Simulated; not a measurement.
# K3Ag3As2, r2SCAN: a self-consistent calculation at fixed positions

Program: an electronic-structure code (development build), plane waves with its own PAW datasets. The cell is strained, with displaced atoms. It was generated, and needn't be a real material.

## Input

Lengths are in Å, energies in eV and positions fractional. Keys for the starting density, mixing and convergence are left out.

```yaml
crystal:
  lattice:
    - [2.931257, 5.308834, 0.119095]
    - [-3.023654, 5.36218, 0.132181]
    - [-3.008402, 1.977533, 7.017717]
  atoms:
    - { symbol: K, position: [0.540682, 0.986396, 0.483525] }
    - { symbol: Ag, position: [0.456846, 0.542785, 0.99779] }
    - { symbol: Ag, position: [0.951332, 0.499764, 0.971674] }
    - { symbol: Ag, position: [0.523196, 0.948977, 0.04782] }
    - { symbol: K, position: [0.042942, 0.79651, 0.311433] }
    - { symbol: K, position: [0.866988, 0.235923, 0.682417] }
    - { symbol: As, position: [0.770733, 0.48551, 0.269851] }
    - { symbol: As, position: [0.249808, 0.477674, 0.68711] }
kpoints:
  mp_grid: { grid: [4, 4, 3], shift: [0.5, 0.0, 0.5] }
magnetization:
  spin_polarized: false
scf:
  occupations: { method: cold, width: 0.0106 }
  lower_state_search: "off"
hamiltonian:
  pseudopotentials: { kind: paw }
  xc: r2scan
basis:
  ecutwfc: 500
```

## Result

- Free energy: -37169.7184 eV per cell, -4646.2148 eV per atom (its zero depends on the PAW datasets)
- Energy extrapolated to zero smearing: -37169.7184 eV per cell
- Valence electrons: 114
- k-points at the start of the run: 24
- Spin: not polarised

Electrons near each atom are the smooth valence density's integral over a sphere (radii in Å: K 1.40, Ag 1.40, As 1.40). The spheres may overlap, only waves up to 11 Å⁻¹ are summed, and the values aren't ionic charges.

| Atom | Electrons |
|---|---|
| K 1 | 7.82 |
| Ag 2 | 17.95 |
| Ag 3 | 18.04 |
| Ag 4 | 18.21 |
| K 5 | 7.94 |
| K 6 | 7.88 |
| As 7 | 14.32 |
| As 8 | 13.98 |

Long-wave Fourier components of the smooth valence density, as the integral over the cell of the density times exp(-iG·r), in electrons:

| h k l | d, Å | Re | Im |
|---|---|---|---|
| 0 0 1 | 6.963 | 30.4 | -3.66 |
| 0 1 1 | 5.113 | -3.72 | 1.01 |
| 1 1 0 | 5.106 | -15.2 | -4.92 |
| 1 0 0 | 5.033 | -9.84 | 7.84 |
| 1 1 1 | 4.843 | -25.5 | -9.02 |
| 0 1 0 | 4.632 | -31.9 | 6.55 |
| 1 0 -1 | 4.590 | -31.3 | -1.36 |
| 0 1 2 | 3.749 | 0.18 | 4.16 |
| 1 0 1 | 3.708 | 4.15 | 6.65 |
| 1 1 -1 | 3.644 | 4.42 | -13.8 |
| 0 0 2 | 3.482 | 17.5 | -6.98 |
| 1 1 2 | 3.368 | -13.9 | -1.01 |
| 0 1 -1 | 3.224 | -25.8 | 15.0 |
| 1 0 -2 | 3.216 | -17.5 | -12.8 |

This state isn't known to be the ground state.
